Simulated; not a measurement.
# YbZn5, PBE: a self-consistent calculation at fixed positions

Program: an electronic-structure code (development build), plane waves with its own PAW datasets. The cell is a known structure type with other elements put in, then strained and with its atoms displaced. It was generated, and needn't be a real material.

## Input

Lengths are in Å, energies in eV and positions fractional. Keys for the starting density, mixing and convergence are left out.

```yaml
crystal:
  lattice:
    - [2.605615, 4.306141, 0.086277]
    - [-2.517129, 4.255053, 0.0427]
    - [0.035866, 0.061288, 4.07002]
  atoms:
    - { symbol: Yb, position: [0.05587, 0.960237, 0.961091] }
    - { symbol: Zn, position: [0.315036, 0.348801, 0.960985] }
    - { symbol: Zn, position: [0.694409, 0.715839, 0.015568] }
    - { symbol: Zn, position: [0.501908, 0.47244, 0.453258] }
    - { symbol: Zn, position: [0.514334, 0.991211, 0.553386] }
    - { symbol: Zn, position: [0.025774, 0.447263, 0.51446] }
kpoints:
  mp_grid: { grid: [4, 4, 5], shift: [0.5, 0.5, 0.0] }
magnetization:
  spin_polarized: false
scf:
  occupations: { method: fermi_dirac }
  lower_state_search: "off"
hamiltonian:
  pseudopotentials: { kind: paw }
  xc: pbe
basis:
  ecutwfc: 420
```

## Result

- Free energy: -30389.6413 eV per cell, -5064.9402 eV per atom (its zero depends on the PAW datasets)
- Energy extrapolated to zero smearing: -30389.5610 eV per cell
- Valence electrons: 84
- k-points at the start of the run: 40
- Spin: not polarised

Electrons near each atom are the smooth valence density's integral over a sphere (radii in Å: Yb 1.40, Zn 1.40). The spheres may overlap, only waves up to 11 Å⁻¹ are summed, and the values aren't ionic charges.

| Atom | Electrons |
|---|---|
| Yb 1 | 22.20 |
| Zn 2 | 11.86 |
| Zn 3 | 11.72 |
| Zn 4 | 11.68 |
| Zn 5 | 11.82 |
| Zn 6 | 11.74 |

Long-wave Fourier components of the smooth valence density, as its integral over the cell times exp(-iG·r), in electrons:

| h k l | d, Å | Re | Im |
|---|---|---|---|
| 1 0 0 | 4.434 | 0.98 | -7.18 |
| 0 1 0 | 4.356 | 1.77 | 2.08 |
| 1 1 0 | 4.279 | -3.97 | 1.49 |
| 0 0 1 | 4.068 | 9.43 | 7.33 |
| 1 0 1 | 3.043 | 20.7 | -0.95 |
| 1 1 1 | 2.993 | 11.4 | -1.60 |
| 0 1 1 | 2.975 | 17.9 | 16.4 |
| 0 1 -1 | 2.972 | 15.6 | 1.91 |
| 1 0 -1 | 2.954 | 12.5 | -8.12 |
| 1 1 -1 | 2.905 | 13.9 | 3.11 |
| 1 -1 0 | 2.561 | 20.4 | -2.35 |
| 2 1 0 | 2.513 | 19.0 | -12.1 |
| 1 2 0 | 2.471 | 18.9 | -2.84 |
| 2 0 0 | 2.217 | 20.2 | -11.5 |

This state isn't known to be the ground state.
